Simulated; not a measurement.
# YbFGa5, a composed functional: a self-consistent calculation at fixed positions

Program: an electronic-structure code (development build), plane waves with its own PAW datasets. The cell is a known structure type with other elements put in, then strained and with its atoms displaced. It was generated, and needn't be a real material.

## Input

Lengths are in Å, energies in eV and positions fractional. Keys for the starting density, mixing and convergence are left out.

```yaml
crystal:
  lattice:
    - [4.217486, 0.024229, 0.028647]
    - [0.024229, 4.225238, 0.038319]
    - [0.045993, 0.06152, 6.850329]
  atoms:
    - { symbol: Yb, position: [0.962367, 0.990805, 0.970596] }
    - { symbol: F, position: [0.990496, 0.942473, 0.474833] }
    - { symbol: Ga, position: [0.497541, 0.533283, 0.009752] }
    - { symbol: Ga, position: [0.455816, 0.035543, 0.303397] }
    - { symbol: Ga, position: [0.991062, 0.495648, 0.287088] }
    - { symbol: Ga, position: [0.544242, 0.021585, 0.701022] }
    - { symbol: Ga, position: [0.985551, 0.41273, 0.710717] }
kpoints:
  mp_grid: { grid: [4, 4, 3], shift: [0.5, 0.5, 0.0] }
magnetization:
  spin_polarized: false
scf:
  occupations: { method: fermi_dirac, width: 0.0108 }
  lower_state_search: "off"
hamiltonian:
  pseudopotentials: { kind: paw }
  xc:
    exchange: { pbe: { weight: 1.0, kappa: 1.01, mu: 0.2359 } }
    correlation: lyp
basis:
  ecutwfc: 420
```

## Result

- Free energy: -33587.1459 eV per cell, -4798.1637 eV per atom (its zero depends on the PAW datasets)
- Energy extrapolated to zero smearing: -33587.1449 eV per cell
- Valence electrons: 96
- k-points at the start of the run: 24
- Spin: not polarised

Electrons near each atom are the smooth valence density's integral over a sphere (radii in Å: Yb 1.40, F 0.96, Ga 1.40). The spheres may overlap, only waves up to 11 Å⁻¹ are summed, and the values aren't ionic charges.

| Atom | Electrons |
|---|---|
| Yb 1 | 22.43 |
| F 2 | 6.69 |
| Ga 3 | 12.06 |
| Ga 4 | 11.90 |
| Ga 5 | 11.89 |
| Ga 6 | 12.07 |
| Ga 7 | 12.07 |

Long-wave Fourier components of the smooth valence density, as its integral over the cell times exp(-iG·r), in electrons:

| h k l | d, Å | Re | Im |
|---|---|---|---|
| 0 0 1 | 6.849 | 13.7 | 2.37 |
| 0 1 0 | 4.224 | 15.9 | -4.13 |
| 1 0 0 | 4.217 | 15.1 | 6.33 |
| 0 1 1 | 3.625 | 5.05 | 8.37 |
| 1 0 1 | 3.612 | -3.37 | 6.27 |
| 1 0 -1 | 3.570 | 9.13 | 0.59 |
| 0 1 -1 | 3.567 | -3.49 | -1.26 |
| 0 0 2 | 3.425 | -1.08 | 7.24 |
| 1 1 0 | 3.002 | -4.10 | 2.23 |
| 1 -1 0 | 2.968 | -3.92 | 4.04 |
| 1 1 1 | 2.772 | 27.3 | 4.96 |
| 1 1 -1 | 2.727 | 27.1 | -2.62 |
| 1 -1 -1 | 2.726 | 37.0 | 4.88 |
| 1 -1 1 | 2.720 | 17.6 | 7.67 |

This state isn't known to be the ground state.
